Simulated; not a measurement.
# Au6S2Sr2, a composed functional: a self-consistent calculation at fixed positions

Program: an electronic-structure code (development build), plane waves with its own PAW datasets. The cell is a known structure type with other elements put in, then strained and with its atoms displaced. It was generated, and needn't be a real material.

## Input

Lengths are in Å, energies in eV and positions fractional. Keys for the starting density, mixing and convergence are left out.

```yaml
crystal:
  lattice:
    - [6.519558, -0.029775, 0.051871]
    - [-0.029775, 6.358372, -0.012993]
    - [0.04574, -0.011457, 5.710002]
  atoms:
    - { symbol: Au, position: [0.991509, 0.495824, 0.496414] }
    - { symbol: Au, position: [0.993643, 0.000498, 0.494793] }
    - { symbol: Au, position: [0.494972, 0.009123, 0.50502] }
    - { symbol: Au, position: [0.502306, 0.506362, 0.501432] }
    - { symbol: Au, position: [0.243275, 0.245126, 0.815169] }
    - { symbol: Au, position: [0.743584, 0.754983, 0.174937] }
    - { symbol: S, position: [0.260317, 0.252452, 0.266986] }
    - { symbol: S, position: [0.748103, 0.74488, 0.738769] }
    - { symbol: Sr, position: [0.251253, 0.76151, 0.005904] }
    - { symbol: Sr, position: [0.750879, 0.246232, 0.996951] }
kpoints:
  mp_grid: { grid: [3, 3, 3], shift: [0.0, 0.0, 0.0] }
magnetization:
  spin_polarized: false
scf:
  occupations: { method: gaussian, width: 0.0258 }
  lower_state_search: "off"
hamiltonian:
  pseudopotentials: { kind: paw }
  xc: { exchange: r2scan, correlation: pbe }
basis:
  ecutwfc: 500
```

## Result

- Free energy: -87894.0667 eV per cell, -8789.4067 eV per atom (its zero depends on the PAW datasets)
- Energy extrapolated to zero smearing: -87894.0634 eV per cell
- Valence electrons: 146
- k-points at the start of the run: 14
- Spin: not polarised

Electrons near each atom are the smooth valence density's integral over a sphere (radii in Å: Au 1.40, S 1.32, Sr 1.40). The spheres may overlap, only waves up to 11 Å⁻¹ are summed, and the values aren't ionic charges.

| Atom | Electrons |
|---|---|
| Au 1 | 17.74 |
| Au 2 | 17.75 |
| Au 3 | 17.77 |
| Au 4 | 17.76 |
| Au 5 | 17.84 |
| Au 6 | 17.86 |
| S 7 | 5.27 |
| S 8 | 5.30 |
| Sr 9 | 7.93 |
| Sr 10 | 7.94 |

Long-wave Fourier components of the smooth valence density, as its integral over the cell times exp(-iG·r), in electrons:

| h k l | d, Å | Re | Im |
|---|---|---|---|
| 1 0 0 | 6.519 | -0.38 | 1.31 |
| 0 1 0 | 6.358 | 1.60 | -0.82 |
| 0 0 1 | 5.709 | -37.6 | 0.06 |
| 1 -1 0 | 4.573 | 25.6 | 0.04 |
| 1 1 0 | 4.531 | -25.4 | -2.61 |
| 1 0 1 | 4.329 | 18.7 | -0.25 |
| 1 0 -1 | 4.261 | -18.6 | -0.06 |
| 0 1 -1 | 4.256 | -18.3 | 1.53 |
| 0 1 1 | 4.240 | 20.3 | 1.74 |
| 1 -1 1 | 3.594 | 0.67 | 1.02 |
| 1 1 1 | 3.563 | 1.11 | -0.75 |
| 1 -1 -1 | 3.545 | -0.59 | 0.91 |
| 1 1 -1 | 3.535 | -1.34 | 1.03 |
| 2 0 0 | 3.259 | 9.29 | 1.15 |

This state isn't known to be the ground state.
